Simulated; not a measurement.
# BO4, r2SCAN: a self-consistent calculation at fixed positions

Program: an electronic-structure code (development build), plane waves with its own PAW datasets. The system is an isolated atom, molecule or cluster in a periodic box.

## Input

Lengths are in Å, energies in eV and positions fractional. Keys for the starting density, mixing and convergence are left out.

```yaml
crystal:
  lattice:
    - [10.427167, 0.0, 0.0]
    - [0.0, 10.427167, 0.0]
    - [0.0, 0.0, 10.427167]
  atoms:
    - { symbol: B, position: [0.5, 0.5, 0.5], spin: 1.0 }
    - { symbol: O, position: [0.573268587, 0.573268587, 0.573268587] }
    - { symbol: O, position: [0.573268587, 0.426731413, 0.426731413] }
    - { symbol: O, position: [0.426731413, 0.573268587, 0.426731413] }
    - { symbol: O, position: [0.426731413, 0.426731413, 0.573268587] }
kpoints:
  mp_grid: { grid: [1, 1, 1], shift: [0.0, 0.0, 0.0] }
magnetization:
  spin_polarized: true
scf:
  occupations: { method: methfessel_paxton, width: 0.1461 }
hamiltonian:
  pseudopotentials: { kind: paw }
  xc: r2scan
basis:
  ecutwfc: 500
```

## Result

- Free energy: -2418.7596 eV per cell, -483.7519 eV per atom (its zero depends on the PAW datasets)
- Energy extrapolated to zero smearing: -2418.7598 eV per cell
- Valence electrons: 27
- k-points at the start of the run: 1 (the crystal's symmetry wasn't imposed)
- Spin: collinear
- Total spin moment of the cell: about 5.0 μB

Electrons near each atom are the smooth valence density's integral over a sphere (radii in Å: B 1.15, O 0.95). The spheres may overlap, only waves up to 11 Å⁻¹ are summed, and the values aren't ionic charges. The spin moments are the program's own, from other spheres that don't overlap.

| Atom | Electrons | Spin moment, μB |
|---|---|---|
| B 1 | 7.36 | -0.03 |
| O 2 | 5.55 | 0.79 |
| O 3 | 5.55 | 0.79 |
| O 4 | 5.55 | 0.79 |
| O 5 | 5.53 | 0.81 |

Long-wave Fourier components of the smooth valence density, as its integral over the cell times exp(-iG·r), in electrons:

| h k l | d, Å | Re | Im |
|---|---|---|---|
| 0 0 1 | 10.427 | -23.6 | -0.03 |
| 0 1 0 | 10.427 | -23.6 | 0.03 |
| 1 0 0 | 10.427 | -23.6 | 0.03 |
| 0 1 1 | 7.373 | 20.7 | 0.00 |
| 0 1 -1 | 7.373 | 20.7 | -0.04 |
| 1 0 1 | 7.373 | 20.7 | 0.00 |
| 1 0 -1 | 7.373 | 20.7 | -0.04 |
| 1 1 0 | 7.373 | 20.7 | -0.04 |
| 1 -1 0 | 7.373 | 20.7 | 0.00 |
| 1 1 1 | 6.020 | -18.2 | -1.99 |
| 1 1 -1 | 6.020 | -18.1 | 2.03 |
| 1 -1 1 | 6.020 | -18.2 | 1.99 |
| 1 -1 -1 | 6.020 | -18.2 | -1.99 |
| 0 0 2 | 5.214 | 15.1 | 0.06 |

This state isn't known to be the ground state.
